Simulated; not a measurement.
# Ga2Zr2Se2, a composed functional: a self-consistent calculation at fixed positions

Program: an electronic-structure code (development build), plane waves with its own PAW datasets. The cell is a known structure type with other elements put in, at an estimated volume. It was generated, and needn't be a real material.

## Input

Lengths are in Å, energies in eV and positions fractional. Keys for the starting density, mixing and convergence are left out.

```yaml
crystal:
  lattice:
    - [3.718407, 0.0, 0.0]
    - [0.0, 3.718407, 0.0]
    - [0.0, 0.0, 8.303435]
  atoms:
    - { symbol: Ga, position: [0.0, 0.0, 0.0] }
    - { symbol: Ga, position: [0.5, 0.5, 0.0] }
    - { symbol: Zr, position: [0.0, 0.5, 0.268] }
    - { symbol: Zr, position: [0.5, 0.0, 0.732] }
    - { symbol: Se, position: [0.0, 0.5, 0.618] }
    - { symbol: Se, position: [0.5, 0.0, 0.382] }
kpoints:
  mp_grid: { grid: [3, 3, 2], shift: [0, 0, 0] }
magnetization:
  spin_polarized: false
scf:
  occupations: { method: gaussian, width: 0.0228 }
hamiltonian:
  pseudopotentials: { kind: paw }
  xc:
    exchange: hjs_pbesol
    correlation: pbesol
    exx: { coeff: 0.153, omega: 0.219 }
basis:
  ecutwfc: 420
```

## Result

The hybrid ran on the mesh above. Its free energy and density were then corrected to a 5×5×2 mesh, by adding the change that a PBEsol run showed between the two meshes.

- Free energy: -26651.5177 eV per cell, -4441.9196 eV per atom (its zero depends on the PAW datasets)
- Valence electrons: 82
- k-points at the start of the run: 6
- Spin: not polarised

Electrons near each atom are the smooth valence density's integral over a sphere (radii in Å: Ga 1.40, Zr 1.40, Se 1.40). The spheres may overlap, only waves up to 11 Å⁻¹ are summed, and the values aren't ionic charges.

| Atom | Electrons |
|---|---|
| Ga 1 | 12.31 |
| Ga 2 | 12.31 |
| Zr 3 | 9.95 |
| Zr 4 | 9.95 |
| Se 5 | 15.22 |
| Se 6 | 15.22 |

Long-wave Fourier components of the smooth valence density, as its integral over the cell times exp(-iG·r), in electrons:

| h k l | d, Å | Re | Im |
|---|---|---|---|
| 0 0 1 | 8.303 | -0.09 | 0.00 |
| 0 0 2 | 4.152 | 7.81 | 0.00 |
| 0 1 1 | 3.394 | 0.00 | -2.54 |
| 0 1 -1 | 3.394 | 0.00 | 2.54 |
| 1 0 1 | 3.394 | 0.00 | 2.54 |
| 1 0 -1 | 3.394 | 0.00 | -2.54 |
| 0 1 2 | 2.770 | 0.00 | 18.2 |
| 0 1 -2 | 2.770 | 0.00 | -18.2 |
| 1 0 2 | 2.770 | 0.00 | -18.2 |
| 1 0 -2 | 2.770 | 0.00 | 18.2 |
| 0 0 3 | 2.768 | 33.2 | 0.00 |
| 1 1 0 | 2.629 | -12.9 | 0.00 |
| 1 -1 0 | 2.629 | -12.9 | 0.00 |
| 1 1 1 | 2.507 | 31.5 | 0.00 |

This state isn't known to be the ground state.
